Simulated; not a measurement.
# Zn4Tm4Tl3Hg3, r2SCAN: a self-consistent calculation at fixed positions

Program: an electronic-structure code (development build), plane waves with its own PAW datasets. The cell is a stack of two films. It was generated, and needn't be a real material.

## Input

Lengths are in Å, energies in eV and positions fractional. Keys for the starting density, mixing and convergence are left out.

```yaml
crystal:
  lattice:
    - [3.602097, 0.010944, -0.012565]
    - [0.010944, 3.629153, 0.009224]
    - [-0.089368, 0.065605, 25.280766]
  atoms:
    - { symbol: Zn, position: [0.663349, 0.213113, 0.099576] }
    - { symbol: Zn, position: [0.644751, 0.215226, 0.227108] }
    - { symbol: Zn, position: [0.663935, 0.233387, 0.356251] }
    - { symbol: Zn, position: [0.644685, 0.220351, 0.482883] }
    - { symbol: Tm, position: [0.162821, 0.728581, 0.033334] }
    - { symbol: Tm, position: [0.169775, 0.714139, 0.160346] }
    - { symbol: Tm, position: [0.170352, 0.710961, 0.289127] }
    - { symbol: Tm, position: [0.154504, 0.703095, 0.417602] }
    - { symbol: Tl, position: [0.491141, 0.76835, 0.642434] }
    - { symbol: Tl, position: [0.495017, 0.765701, 0.793215] }
    - { symbol: Tl, position: [0.496975, 0.76005, 0.946506] }
    - { symbol: Hg, position: [0.007402, 0.259069, 0.564947] }
    - { symbol: Hg, position: [0.996385, 0.268601, 0.718316] }
    - { symbol: Hg, position: [0.995204, 0.274634, 0.87038] }
kpoints:
  mp_grid: { grid: [5, 5, 1], shift: [0.5, 0.0, 0.0] }
magnetization:
  spin_polarized: false
scf:
  occupations: { method: fermi_dirac, width: 0.0709 }
  lower_state_search: standard
hamiltonian:
  pseudopotentials: { kind: paw }
  xc: r2scan
basis:
  ecutwfc: 500
```

## Result

- Free energy: -140850.4954 eV per cell, -10060.7497 eV per atom (its zero depends on the PAW datasets)
- Energy extrapolated to zero smearing: -140850.1447 eV per cell
- Valence electrons: 239
- k-points at the start of the run: 13
- Spin: not polarised

Electrons near each atom are the smooth valence density's integral over a sphere (radii in Å: Zn 1.40, Tm 1.40, Tl 1.40, Hg 1.40). The spheres may overlap, only waves up to 11 Å⁻¹ are summed, and the values aren't ionic charges.

| Atom | Electrons |
|---|---|
| Zn 1 | 11.36 |
| Zn 2 | 11.34 |
| Zn 3 | 11.35 |
| Zn 4 | 11.27 |
| Tm 5 | 21.06 |
| Tm 6 | 20.97 |
| Tm 7 | 20.95 |
| Tm 8 | 20.93 |
| Tl 9 | 11.27 |
| Tl 10 | 11.28 |
| Tl 11 | 11.46 |
| Hg 12 | 18.63 |
| Hg 13 | 18.61 |
| Hg 14 | 18.58 |

Long-wave Fourier components of the smooth valence density, as its integral over the cell times exp(-iG·r), in electrons:

| h k l | d, Å | Re | Im |
|---|---|---|---|
| 0 0 1 | 25.280 | 0.29 | -18.5 |
| 0 0 2 | 12.640 | -5.69 | -0.31 |
| 0 0 3 | 8.427 | -0.30 | -8.49 |
| 0 0 4 | 6.320 | -5.81 | -0.82 |
| 0 0 5 | 5.056 | -1.46 | -5.33 |
| 0 0 6 | 4.213 | -9.60 | -12.6 |
| 0 1 0 | 3.629 | -11.1 | 12.9 |
| 0 0 7 | 3.611 | 37.7 | -14.6 |
| 1 0 0 | 3.602 | 32.7 | -29.6 |
| 0 1 1 | 3.595 | 33.2 | 28.7 |
| 0 1 -1 | 3.590 | -32.2 | 20.2 |
| 1 0 -1 | 3.570 | 14.1 | -14.3 |
| 1 0 1 | 3.562 | -22.6 | -6.10 |
| 0 1 2 | 3.493 | -1.77 | -1.26 |

This state isn't known to be the ground state.
